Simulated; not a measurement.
# Ag2Cd4Ga2S8, r2SCAN: a self-consistent calculation at fixed positions

Program: an electronic-structure code (development build), plane waves with its own PAW datasets. The cell is strained, with displaced atoms. It was generated, and needn't be a real material.

## Input

Lengths are in Å, energies in eV and positions fractional. Keys for the starting density, mixing and convergence are left out.

```yaml
crystal:
  lattice:
    - [8.048749, 0.180043, 0.123912]
    - [0.153497, 6.987957, -0.24321]
    - [0.100497, -0.231364, 6.392244]
  atoms:
    - { symbol: Ag, position: [0.997389, 0.29865, 0.538507] }
    - { symbol: Ag, position: [0.525041, 0.654505, 0.992224] }
    - { symbol: Cd, position: [0.253146, 0.817522, 0.520487] }
    - { symbol: Cd, position: [0.197023, 0.193588, 0.066127] }
    - { symbol: Cd, position: [0.760163, 0.788946, 0.499507] }
    - { symbol: Cd, position: [0.741227, 0.219169, 0.02757] }
    - { symbol: Ga, position: [0.497701, 0.331393, 0.505027] }
    - { symbol: Ga, position: [0.977994, 0.710296, 0.991734] }
    - { symbol: S, position: [0.289775, 0.153435, 0.3466] }
    - { symbol: S, position: [0.225989, 0.829367, 0.913089] }
    - { symbol: S, position: [0.749035, 0.180394, 0.408455] }
    - { symbol: S, position: [0.780653, 0.83179, 0.863902] }
    - { symbol: S, position: [0.996305, 0.634273, 0.380663] }
    - { symbol: S, position: [0.509826, 0.318362, 0.827784] }
    - { symbol: S, position: [0.476818, 0.698047, 0.427548] }
    - { symbol: S, position: [0.99549, 0.357328, 0.925319] }
kpoints:
  mp_grid: { grid: [3, 3, 3], shift: [0.5, 0.5, 0.0] }
magnetization:
  spin_polarized: false
scf:
  occupations: { method: fermi_dirac }
  lower_state_search: "off"
hamiltonian:
  pseudopotentials: { kind: paw }
  xc: r2scan
basis:
  ecutwfc: 500
```

## Result

- Free energy: -63112.1756 eV per cell, -3944.5110 eV per atom (its zero depends on the PAW datasets)
- Energy extrapolated to zero smearing: -63112.1755 eV per cell
- Valence electrons: 192
- k-points at the start of the run: 14
- Spin: not polarised

Electrons near each atom are the smooth valence density's integral over a sphere (radii in Å: Ag 1.40, Cd 1.40, Ga 1.40, S 1.32). The spheres may overlap, only waves up to 11 Å⁻¹ are summed, and the values aren't ionic charges.

| Atom | Electrons |
|---|---|
| Ag 1 | 18.11 |
| Ag 2 | 17.98 |
| Cd 3 | 19.14 |
| Cd 4 | 19.32 |
| Cd 5 | 19.01 |
| Cd 6 | 18.82 |
| Ga 7 | 12.28 |
| Ga 8 | 12.40 |
| S 9 | 5.81 |
| S 10 | 5.40 |
| S 11 | 5.46 |
| S 12 | 5.68 |
| S 13 | 5.46 |
| S 14 | 5.57 |
| S 15 | 5.77 |
| S 16 | 5.63 |

Long-wave Fourier components of the smooth valence density, as the integral over the cell of the density times exp(-iG·r), in electrons:

| h k l | d, Å | Re | Im |
|---|---|---|---|
| 1 0 0 | 8.040 | 6.51 | 5.48 |
| 0 1 0 | 6.969 | -2.38 | -1.61 |
| 0 0 1 | 6.378 | -2.03 | -1.54 |
| 1 1 0 | 5.390 | 5.02 | -17.9 |
| 1 -1 0 | 5.150 | 7.62 | 2.42 |
| 1 0 1 | 5.080 | -6.26 | 4.44 |
| 1 0 -1 | 4.917 | 2.28 | 4.25 |
| 0 1 -1 | 4.883 | 5.40 | -9.29 |
| 0 1 1 | 4.545 | -12.7 | -18.0 |
| 1 1 -1 | 4.186 | 8.00 | -8.72 |
| 1 -1 1 | 4.161 | 5.79 | -3.79 |
| 1 1 1 | 4.051 | 4.25 | 3.14 |
| 2 0 0 | 4.020 | -9.14 | -6.66 |
| 1 -1 -1 | 3.868 | 8.89 | 3.18 |

This state isn't known to be the ground state.
